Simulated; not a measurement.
# S4N4C4Ca2, r2SCAN: a self-consistent calculation at fixed positions

Program: an electronic-structure code (development build), plane waves with its own PAW datasets. The cell is a known structure type with other elements put in, at an estimated volume, with no exact symmetry. It was generated, and needn't be a real material.

## Input

Lengths are in Å, energies in eV and positions fractional. Keys for the starting density, mixing and convergence are left out.

```yaml
crystal:
  lattice:
    - [4.9448697, 3.34258451, 0.00731966]
    - [4.87239882, -3.23409228, 0.00220434]
    - [0.10720058, -0.00499671, -7.96607563]
  atoms:
    - { symbol: S, position: [0.74126, 0.853727, 0.325375] }
    - { symbol: S, position: [0.149634, 0.26155, 0.177622] }
    - { symbol: S, position: [0.262623, 0.146491, 0.666762] }
    - { symbol: S, position: [0.852219, 0.742367, 0.823265] }
    - { symbol: "N", position: [0.766534, 0.351452, 0.551807] }
    - { symbol: "N", position: [0.664351, 0.2336, 0.948067] }
    - { symbol: "N", position: [0.232705, 0.659317, 0.447772] }
    - { symbol: "N", position: [0.342818, 0.765422, 0.051646] }
    - { symbol: C, position: [0.9688, 0.258879, 0.608096] }
    - { symbol: C, position: [0.745072, 0.022801, 0.894803] }
    - { symbol: C, position: [0.020233, 0.75367, 0.39592] }
    - { symbol: C, position: [0.250233, 0.981768, 0.103536] }
    - { symbol: Ca, position: [0.592459, 0.414665, 0.254487] }
    - { symbol: Ca, position: [0.411313, 0.599472, 0.749223] }
kpoints:
  mp_grid: { grid: [3, 4, 3], shift: [0.5, 0.5, 0.0] }
magnetization:
  spin_polarized: false
scf:
  occupations: { method: fermi_dirac, width: 0.0246 }
  lower_state_search: "off"
hamiltonian:
  pseudopotentials: { kind: paw }
  xc: r2scan
basis:
  ecutwfc: 500
```

## Result

- Free energy: -9818.9833 eV per cell, -701.3560 eV per atom (its zero depends on the PAW datasets)
- Energy extrapolated to zero smearing: -9818.9833 eV per cell
- Valence electrons: 80
- k-points at the start of the run: 18
- Spin: not polarised

Electrons near each atom are the smooth valence density's integral over a sphere (radii in Å: S 1.32, N 1.02, C 1.06, Ca 1.40). The spheres may overlap, only waves up to 11 Å⁻¹ are summed, and the values aren't ionic charges.

| Atom | Electrons |
|---|---|
| S 1 | 5.64 |
| S 2 | 5.66 |
| S 3 | 5.56 |
| S 4 | 5.68 |
| N 5 | 5.27 |
| N 6 | 5.24 |
| N 7 | 5.18 |
| N 8 | 5.19 |
| C 9 | 4.61 |
| C 10 | 4.67 |
| C 11 | 4.54 |
| C 12 | 4.57 |
| Ca 13 | 8.28 |
| Ca 14 | 8.28 |

Long-wave Fourier components of the smooth valence density, as the integral over the cell of the density times exp(-iG·r), in electrons:

| h k l | d, Å | Re | Im |
|---|---|---|---|
| 0 0 1 | 7.966 | -0.59 | -0.03 |
| 1 0 0 | 5.519 | -5.84 | 0.44 |
| 0 1 0 | 5.408 | -5.86 | 0.69 |
| 1 1 0 | 4.907 | 15.5 | -0.97 |
| 1 0 1 | 4.549 | -7.35 | -0.10 |
| 1 0 -1 | 4.525 | -6.98 | 0.16 |
| 0 1 1 | 4.491 | 7.19 | 0.18 |
| 0 1 -1 | 4.457 | 8.09 | -0.21 |
| 1 1 1 | 4.202 | 0.37 | 0.20 |
| 1 1 -1 | 4.155 | -0.15 | 0.09 |
| 0 0 2 | 3.983 | -6.20 | 0.18 |
| 1 -1 0 | 3.288 | -0.23 | -0.03 |
| 1 0 2 | 3.239 | -5.43 | -0.39 |
| 1 0 -2 | 3.221 | 18.4 | -0.15 |

This state isn't known to be the ground state.
